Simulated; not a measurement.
# RhO2Cl2, r2SCAN: a self-consistent calculation at fixed positions

Program: an electronic-structure code (development build), plane waves with its own PAW datasets. The system is an isolated atom, molecule or cluster in a periodic box.

## Input

Lengths are in Å, energies in eV and positions fractional. Keys for the starting density, mixing and convergence are left out.

```yaml
crystal:
  lattice:
    - [14.388699, 0.0, 0.0]
    - [0.0, 14.388699, 0.0]
    - [0.0, 0.0, 14.388699]
  atoms:
    - { symbol: Rh, position: [0.5, 0.5, 0.5], spin: 1 }
    - { symbol: O, position: [0.62012209, 0.5, 0.5] }
    - { symbol: O, position: [0.5, 0.62012209, 0.5] }
    - { symbol: Cl, position: [0.333903962, 0.5, 0.5] }
    - { symbol: Cl, position: [0.5, 0.333903962, 0.5] }
kpoints:
  mp_grid: { grid: [1, 1, 1], shift: [0.0, 0.0, 0.0] }
magnetization:
  spin_polarized: true
scf:
  occupations: { method: gaussian, width: 0.1264 }
hamiltonian:
  pseudopotentials: { kind: paw }
  xc: r2scan
basis:
  ecutwfc: 500
```

## Result

- Free energy: -9712.9070 eV per cell, -1942.5814 eV per atom (its zero depends on the PAW datasets)
- Energy extrapolated to zero smearing: -9712.9068 eV per cell
- Valence electrons: 43
- k-points at the start of the run: 1
- Spin: collinear
- Total spin moment of the cell: about 5.0 μB

Electrons near each atom are the smooth valence density's integral over a sphere (radii in Å: Rh 1.40, O 0.95, Cl 1.28). The spheres may overlap, only waves up to 11 Å⁻¹ are summed, and the values aren't ionic charges. The spin moments are the program's own, from other spheres that don't overlap.

| Atom | Electrons | Spin moment, μB |
|---|---|---|
| Rh 1 | 17.00 | 1.28 |
| O 2 | 5.49 | 0.97 |
| O 3 | 5.49 | 0.97 |
| Cl 4 | 6.12 | 0.22 |
| Cl 5 | 6.12 | 0.22 |

Long-wave Fourier components of the smooth valence density, as its integral over the cell times exp(-iG·r), in electrons:

| h k l | d, Å | Re | Im |
|---|---|---|---|
| 0 0 1 | 14.389 | -42.0 | 0.00 |
| 0 1 0 | 14.389 | -36.9 | -1.89 |
| 1 0 0 | 14.389 | -36.9 | -1.89 |
| 0 1 1 | 10.174 | 36.0 | 1.76 |
| 0 1 -1 | 10.174 | 36.0 | 1.76 |
| 1 0 1 | 10.174 | 36.0 | 1.76 |
| 1 0 -1 | 10.174 | 36.0 | 1.76 |
| 1 1 0 | 10.174 | 31.1 | 3.53 |
| 1 -1 0 | 10.174 | 31.1 | 0.00 |
| 1 1 1 | 8.307 | -30.4 | -3.27 |
| 1 1 -1 | 8.307 | -30.4 | -3.27 |
| 1 -1 1 | 8.307 | -30.4 | 0.00 |
| 1 -1 -1 | 8.307 | -30.4 | 0.00 |
| 0 0 2 | 7.194 | 39.1 | 0.00 |

This state isn't known to be the ground state.
